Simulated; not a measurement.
# I2O2Cl2Pd3Tl3Y3, PBE: a self-consistent calculation at fixed positions

Program: an electronic-structure code (development build), plane waves with its own PAW datasets. The cell is a stack of two films. It was generated, and needn't be a real material.

## Input

Lengths are in Å, energies in eV and positions fractional. Keys for the starting density, mixing and convergence are left out.

```yaml
crystal:
  lattice:
    - [7.969998, 0.026048, 0.009978]
    - [0.012863, 3.918303, 0.005443]
    - [0.013639, 0.015067, 10.823702]
  atoms:
    - { symbol: I, position: [0.488644, 0.990577, 0.274405] }
    - { symbol: I, position: [0.21302, 0.522385, 0.083243] }
    - { symbol: O, position: [0.340807, 0.02359, 0.090989] }
    - { symbol: O, position: [0.402747, 0.523492, 0.247873] }
    - { symbol: Cl, position: [0.710692, 0.012018, 0.096259] }
    - { symbol: Cl, position: [0.066212, 0.594034, 0.273777] }
    - { symbol: Pd, position: [0.737553, 0.6815, 0.438169] }
    - { symbol: Tl, position: [0.594503, 0.189438, 0.575729] }
    - { symbol: Tl, position: [0.086639, 0.15021, 0.872223] }
    - { symbol: Tl, position: [0.984809, 0.133395, 0.45651] }
    - { symbol: Pd, position: [0.18314, 0.103496, 0.635893] }
    - { symbol: Pd, position: [0.730559, 0.168222, 0.818628] }
    - { symbol: "Y", position: [0.437356, 0.68546, 0.768175] }
    - { symbol: "Y", position: [0.918984, 0.617486, 0.674945] }
    - { symbol: "Y", position: [0.287321, 0.661394, 0.43713] }
kpoints:
  mp_grid: { grid: [3, 5, 2], shift: [0.0, 0.0, 0.0] }
magnetization:
  spin_polarized: false
scf:
  occupations: { method: fermi_dirac }
  lower_state_search: "off"
hamiltonian:
  pseudopotentials: { kind: paw }
  xc: pbe
basis:
  ecutwfc: 420
```

## Result

- Free energy: -85112.6301 eV per cell, -5674.1753 eV per atom (its zero depends on the PAW datasets)
- Energy extrapolated to zero smearing: -85112.5038 eV per cell
- Valence electrons: 186
- k-points at the start of the run: 16
- Spin: not polarised

Electrons near each atom are the smooth valence density's integral over a sphere (radii in Å: I 1.40, O 0.95, Cl 1.28, Pd 1.40, Tl 1.40, Y 1.40). The spheres may overlap, only waves up to 11 Å⁻¹ are summed, and the values aren't ionic charges.

| Atom | Electrons |
|---|---|
| I 1 | 15.28 |
| I 2 | 15.12 |
| O 3 | 5.54 |
| O 4 | 5.74 |
| Cl 5 | 6.16 |
| Cl 6 | 6.38 |
| Pd 7 | 17.32 |
| Tl 8 | 11.47 |
| Tl 9 | 11.39 |
| Tl 10 | 11.56 |
| Pd 11 | 17.50 |
| Pd 12 | 17.20 |
| Y 13 | 8.76 |
| Y 14 | 8.95 |
| Y 15 | 9.09 |

Long-wave Fourier components of the smooth valence density, as its integral over the cell times exp(-iG·r), in electrons:

| h k l | d, Å | Re | Im |
|---|---|---|---|
| 0 0 1 | 10.824 | -26.2 | 5.27 |
| 1 0 0 | 7.970 | -2.73 | -9.19 |
| 1 0 1 | 6.425 | -14.4 | 3.13 |
| 1 0 -1 | 6.410 | 10.7 | -31.8 |
| 0 0 2 | 5.412 | -6.35 | -1.35 |
| 1 0 2 | 4.482 | -9.88 | 3.95 |
| 1 0 -2 | 4.472 | 42.6 | -0.34 |
| 2 0 0 | 3.985 | -18.7 | -16.6 |
| 0 1 0 | 3.918 | 16.0 | -8.46 |
| 2 0 1 | 3.743 | 5.30 | -8.80 |
| 2 0 -1 | 3.736 | -19.8 | 9.75 |
| 0 1 1 | 3.688 | 22.2 | 2.71 |
| 0 1 -1 | 3.681 | -27.0 | -20.7 |
| 0 0 3 | 3.608 | -12.7 | -15.6 |

This state isn't known to be the ground state.
